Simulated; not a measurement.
# SbCl6Rb2, a composed functional: a self-consistent calculation at fixed positions

Program: an electronic-structure code (development build), plane waves with its own PAW datasets. The cell is strained, with displaced atoms. It was generated, and needn't be a real material.

## Input

Lengths are in Å, energies in eV and positions fractional. Keys for the starting density, mixing and convergence are left out.

```yaml
crystal:
  lattice:
    - [0.165409, 5.017694, 5.118941]
    - [5.021893, 0.083166, 5.201184]
    - [4.923039, 5.001083, 0.18202]
  atoms:
    - { symbol: Sb, position: [0.005779, 0.012562, 0.000779] }
    - { symbol: Cl, position: [0.756304, 0.224646, 0.251682] }
    - { symbol: Cl, position: [0.264645, 0.77238, 0.231652] }
    - { symbol: Cl, position: [0.223518, 0.778289, 0.752706] }
    - { symbol: Cl, position: [0.769078, 0.212247, 0.791849] }
    - { symbol: Cl, position: [0.243189, 0.235837, 0.750638] }
    - { symbol: Cl, position: [0.781541, 0.751236, 0.248972] }
    - { symbol: Rb, position: [0.262818, 0.252295, 0.242086] }
    - { symbol: Rb, position: [0.749953, 0.780731, 0.717349] }
kpoints:
  mp_grid: { grid: [2, 2, 2], shift: [0, 0, 0] }
magnetization:
  spin_polarized: false
scf:
  occupations: { method: fermi_dirac }
hamiltonian:
  pseudopotentials: { kind: paw }
  xc:
    exchange: pbe
    correlation: pbe
    exx: [{ coeff: 0.231, omega: 0.881 }, { coeff: 0.079 }]
basis:
  ecutwfc: 420
```

## Result

The hybrid ran on the mesh above. Its free energy and density were then corrected to a 3×3×3 mesh, by adding the change that a PBE run showed between the two meshes.

- Free energy: -19517.1633 eV per cell, -2168.5737 eV per atom (its zero depends on the PAW datasets)
- Valence electrons: 75
- k-points at the start of the run: 8
- Spin: not polarised

Electrons near each atom are the smooth valence density's integral over a sphere (radii in Å: Sb 1.40, Cl 1.28, Rb 1.40). The spheres may overlap, only waves up to 11 Å⁻¹ are summed, and the values aren't ionic charges.

| Atom | Electrons |
|---|---|
| Sb 1 | 13.52 |
| Cl 2 | 6.35 |
| Cl 3 | 6.27 |
| Cl 4 | 6.30 |
| Cl 5 | 6.38 |
| Cl 6 | 6.31 |
| Cl 7 | 6.27 |
| Rb 8 | 7.45 |
| Rb 9 | 7.45 |

Long-wave Fourier components of the smooth valence density, as its integral over the cell times exp(-iG·r), in electrons:

| h k l | d, Å | Re | Im |
|---|---|---|---|
| 1 1 1 | 5.908 | 15.7 | -1.51 |
| 0 1 0 | 5.779 | 18.4 | -0.82 |
| 1 0 0 | 5.651 | 14.5 | -0.52 |
| 0 0 1 | 5.629 | 13.5 | -0.42 |
| 1 1 0 | 5.063 | 9.93 | 0.87 |
| 1 0 1 | 4.967 | 10.2 | 0.01 |
| 0 1 1 | 4.884 | 9.94 | -0.86 |
| 1 2 1 | 3.612 | 11.4 | -4.24 |
| 2 1 1 | 3.580 | 11.7 | 1.78 |
| 0 1 -1 | 3.512 | 11.3 | -4.24 |
| 1 1 2 | 3.505 | 11.2 | 1.05 |
| 1 -1 0 | 3.461 | 11.5 | 0.71 |
| 1 0 -1 | 3.426 | 10.9 | -2.17 |
| 2 2 1 | 3.104 | 6.33 | -1.62 |

This state isn't known to be the ground state.
